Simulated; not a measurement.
# Ti4As4, r2SCAN: a self-consistent calculation at fixed positions

Program: an electronic-structure code (development build), plane waves with its own PAW datasets. The cell is a known structure type with other elements put in, at an estimated volume. It was generated, and needn't be a real material.

## Input

Lengths are in Å, energies in eV and positions fractional. Keys for the starting density, mixing and convergence are left out.

```yaml
crystal:
  lattice:
    - [5.49414077, 0.0, 0.0]
    - [0.0, 6.09888397, 0.0]
    - [0.0, 0.0, 3.625861]
  atoms:
    - { symbol: Ti, position: [0.002, 0.2002, 0.25] }
    - { symbol: Ti, position: [0.998, 0.7998, 0.75] }
    - { symbol: Ti, position: [0.502, 0.2998, 0.25] }
    - { symbol: Ti, position: [0.498, 0.7002, 0.75] }
    - { symbol: As, position: [0.1996, 0.5867, 0.25] }
    - { symbol: As, position: [0.8004, 0.4133, 0.75] }
    - { symbol: As, position: [0.6996, 0.9133, 0.25] }
    - { symbol: As, position: [0.3004, 0.0867, 0.75] }
kpoints:
  mp_grid: { grid: [4, 3, 5], shift: [0.0, 0.5, 0.5] }
magnetization:
  spin_polarized: false
scf:
  occupations: { method: fermi_dirac, width: 0.0159 }
  lower_state_search: "off"
hamiltonian:
  pseudopotentials: { kind: paw }
  xc: r2scan
basis:
  ecutwfc: 500
```

## Result

- Free energy: -29481.9210 eV per cell, -3685.2401 eV per atom (its zero depends on the PAW datasets)
- Energy extrapolated to zero smearing: -29481.9178 eV per cell
- Valence electrons: 108
- k-points at the start of the run: 18
- Spin: not polarised

Electrons near each atom are the smooth valence density's integral over a sphere (radii in Å: Ti 1.40, As 1.40). The spheres may overlap, only waves up to 11 Å⁻¹ are summed, and the values aren't ionic charges.

| Atom | Electrons |
|---|---|
| Ti 1 | 11.35 |
| Ti 2 | 11.35 |
| Ti 3 | 11.35 |
| Ti 4 | 11.35 |
| As 5 | 14.64 |
| As 6 | 14.64 |
| As 7 | 14.64 |
| As 8 | 14.64 |

Long-wave Fourier components of the smooth valence density, as the integral over the cell of the density times exp(-iG·r), in electrons:

| h k l | d, Å | Re | Im |
|---|---|---|---|
| 1 1 0 | 4.082 | -1.61 | 0.00 |
| 1 -1 0 | 4.082 | -1.61 | 0.00 |
| 0 1 1 | 3.117 | -7.31 | 0.00 |
| 0 1 -1 | 3.117 | 7.31 | 0.00 |
| 0 2 0 | 3.049 | -5.18 | 0.00 |
| 2 0 0 | 2.747 | -3.99 | 0.00 |
| 1 1 1 | 2.711 | 30.6 | 0.00 |
| 1 1 -1 | 2.711 | -30.6 | 0.00 |
| 1 -1 1 | 2.711 | 30.6 | 0.00 |
| 1 -1 -1 | 2.711 | -30.6 | 0.00 |
| 1 2 0 | 2.666 | -31.5 | 0.00 |
| 1 -2 0 | 2.666 | 31.5 | 0.00 |
| 2 1 0 | 2.505 | 10.3 | 0.00 |
| 2 -1 0 | 2.505 | -10.3 | 0.00 |

This state isn't known to be the ground state.
